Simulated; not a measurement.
# Ge2K6, r2SCAN: a self-consistent calculation at fixed positions

Program: an electronic-structure code (development build), plane waves with its own PAW datasets. The cell is a known structure type with other elements put in, then strained and with its atoms displaced. It was generated, and needn't be a real material.

## Input

Lengths are in Å, energies in eV and positions fractional. Keys for the starting density, mixing and convergence are left out.

```yaml
crystal:
  lattice:
    - [3.048993, 5.287227, -0.001226]
    - [-3.056159, 5.291365, 0.039726]
    - [-0.072472, 0.039337, 10.859291]
  atoms:
    - { symbol: Ge, position: [0.429317, 0.305027, 0.228093] }
    - { symbol: Ge, position: [0.697006, 0.636492, 0.759811] }
    - { symbol: K, position: [0.071128, 0.995511, 0.236533] }
    - { symbol: K, position: [0.966174, 0.979149, 0.788314] }
    - { symbol: K, position: [0.367716, 0.302853, 0.615213] }
    - { symbol: K, position: [0.663433, 0.705375, 0.066747] }
    - { symbol: K, position: [0.36692, 0.362643, 0.941631] }
    - { symbol: K, position: [0.724426, 0.670909, 0.43338] }
kpoints:
  mp_grid: { grid: [4, 4, 2], shift: [0.5, 0.0, 0.0] }
magnetization:
  spin_polarized: false
scf:
  occupations: { method: fermi_dirac }
  lower_state_search: "off"
hamiltonian:
  pseudopotentials: { kind: paw }
  xc: r2scan
basis:
  ecutwfc: 500
```

## Result

- Free energy: -17859.9321 eV per cell, -2232.4915 eV per atom (its zero depends on the PAW datasets)
- Energy extrapolated to zero smearing: -17859.7498 eV per cell
- Valence electrons: 82
- k-points at the start of the run: 16
- Spin: not polarised

Electrons near each atom are the smooth valence density's integral over a sphere (radii in Å: Ge 1.40, K 1.40). The spheres may overlap, only waves up to 11 Å⁻¹ are summed, and the values aren't ionic charges.

| Atom | Electrons |
|---|---|
| Ge 1 | 12.62 |
| Ge 2 | 12.64 |
| K 3 | 7.83 |
| K 4 | 7.84 |
| K 5 | 7.82 |
| K 6 | 7.84 |
| K 7 | 7.87 |
| K 8 | 7.81 |

Long-wave Fourier components of the smooth valence density, as its integral over the cell times exp(-iG·r), in electrons:

| h k l | d, Å | Re | Im |
|---|---|---|---|
| 0 0 1 | 10.858 | 7.01 | 1.64 |
| 0 0 2 | 5.429 | -22.3 | -2.09 |
| 0 1 0 | 5.290 | -10.6 | -0.22 |
| 1 1 0 | 5.289 | -9.08 | 4.79 |
| 1 0 0 | 5.285 | -16.4 | 7.45 |
| 0 1 1 | 4.785 | -9.94 | -5.30 |
| 1 1 1 | 4.769 | 11.1 | -0.90 |
| 1 0 -1 | 4.767 | 7.94 | -6.07 |
| 1 1 -1 | 4.742 | -3.51 | 5.57 |
| 1 0 1 | 4.737 | -13.2 | 2.75 |
| 0 1 -1 | 4.728 | 9.73 | 4.74 |
| 0 1 2 | 3.818 | -13.1 | 4.40 |
| 1 1 2 | 3.802 | -7.33 | 2.36 |
| 1 0 -2 | 3.802 | 1.78 | -7.65 |

This state isn't known to be the ground state.
